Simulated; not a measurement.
# Eu2Al18Co4, PBE: a self-consistent calculation at fixed positions

Program: an electronic-structure code (development build), plane waves with its own PAW datasets. The cell is a crystal's, with a point defect. It was generated, and needn't be a real material.

## Input

Lengths are in Å, energies in eV and positions fractional. Keys for the starting density, mixing and convergence are left out.

```yaml
crystal:
  lattice:
    - [7.706309, 0.06902, 0.110026]
    - [-3.738851, 6.559008, 3.808595]
    - [0.109061, -0.070289, 7.850037]
  atoms:
    - { symbol: Eu, position: [0.997633, 0.998114, 0.998304] }
    - { symbol: Eu, position: [0.994908, 0.999029, 0.496071] }
    - { symbol: Al, position: [0.32853, 0.668075, 0.169349] }
    - { symbol: Co, position: [0.327549, 0.666336, 0.668697] }
    - { symbol: Co, position: [0.665769, 0.334934, 0.329536] }
    - { symbol: Co, position: [0.672751, 0.334327, 0.832407] }
    - { symbol: Al, position: [0.499923, 0.996409, 0.998348] }
    - { symbol: Al, position: [0.49222, 0.995353, 0.504753] }
    - { symbol: Al, position: [0.50411, 0.497935, 0.245881] }
    - { symbol: Al, position: [0.501584, 0.506347, 0.746903] }
    - { symbol: Al, position: [0.002982, 0.499762, 0.257051] }
    - { symbol: Al, position: [0.996227, 0.49708, 0.747417] }
    - { symbol: Al, position: [0.210613, 0.42316, 0.038245] }
    - { symbol: Al, position: [0.21014, 0.421615, 0.54149] }
    - { symbol: Al, position: [0.783836, 0.212899, 0.144057] }
    - { symbol: Al, position: [0.790915, 0.216635, 0.64579] }
    - { symbol: Al, position: [0.574055, 0.793163, 0.35478] }
    - { symbol: Al, position: [0.574887, 0.787737, 0.853696] }
    - { symbol: Co, position: [0.78786, 0.574803, 0.458592] }
    - { symbol: Al, position: [0.780973, 0.570907, 0.968397] }
    - { symbol: Al, position: [0.215156, 0.789952, 0.358037] }
    - { symbol: Al, position: [0.212568, 0.794096, 0.857287] }
    - { symbol: Al, position: [0.426002, 0.218235, 0.141122] }
    - { symbol: Al, position: [0.427629, 0.219496, 0.644125] }
kpoints:
  mp_grid: { grid: [3, 3, 3], shift: [0.0, 0.5, 0.5] }
magnetization:
  spin_polarized: false
scf:
  occupations: { method: gaussian, width: 0.0273 }
  lower_state_search: "off"
hamiltonian:
  pseudopotentials: { kind: paw }
  xc: pbe
basis:
  ecutwfc: 420
```

## Result

- Free energy: -47702.2083 eV per cell, -1987.5920 eV per atom (its zero depends on the PAW datasets)
- Energy extrapolated to zero smearing: -47702.1981 eV per cell
- Valence electrons: 156
- k-points at the start of the run: 14
- Spin: not polarised

Electrons near each atom are the smooth valence density's integral over a sphere (radii in Å: Eu 1.40, Al 1.40, Co 1.39). The spheres may overlap, only waves up to 11 Å⁻¹ are summed, and the values aren't ionic charges.

| Atom | Electrons |
|---|---|
| Eu 1 | 14.68 |
| Eu 2 | 14.68 |
| Al 3 | 3.15 |
| Co 4 | 17.41 |
| Co 5 | 17.38 |
| Co 6 | 17.36 |
| Al 7 | 2.59 |
| Al 8 | 2.57 |
| Al 9 | 2.60 |
| Al 10 | 2.50 |
| Al 11 | 2.53 |
| Al 12 | 2.57 |
| Al 13 | 2.26 |
| Al 14 | 2.28 |
| Al 15 | 2.27 |
| Al 16 | 2.25 |
| Al 17 | 2.24 |
| Al 18 | 2.29 |
| Co 19 | 16.52 |
| Al 20 | 2.28 |
| Al 21 | 2.28 |
| Al 22 | 2.27 |
| Al 23 | 2.27 |
| Al 24 | 2.24 |

Long-wave Fourier components of the smooth valence density, as its integral over the cell times exp(-iG·r), in electrons:

| h k l | d, Å | Re | Im |
|---|---|---|---|
| 0 0 1 | 6.808 | -19.8 | 8.11 |
| 1 0 0 | 6.714 | 0.48 | 25.9 |
| 0 1 1 | 6.698 | 6.46 | -14.9 |
| 0 1 0 | 6.627 | -16.2 | -5.36 |
| 1 -1 0 | 6.607 | -1.21 | -25.1 |
| 1 0 1 | 5.577 | 13.7 | -12.6 |
| 1 -1 -1 | 5.420 | 14.3 | 14.5 |
| 1 1 1 | 4.267 | -0.05 | 22.5 |
| 1 -1 1 | 4.267 | -13.4 | -0.91 |
| 1 0 -1 | 4.250 | -13.4 | -0.61 |
| 1 -2 -1 | 4.144 | -1.30 | -23.9 |
| 0 1 2 | 3.923 | 47.3 | 0.96 |
| 0 1 -1 | 3.881 | 22.7 | -8.67 |
| 1 1 0 | 3.863 | 55.0 | -9.50 |

This state isn't known to be the ground state.
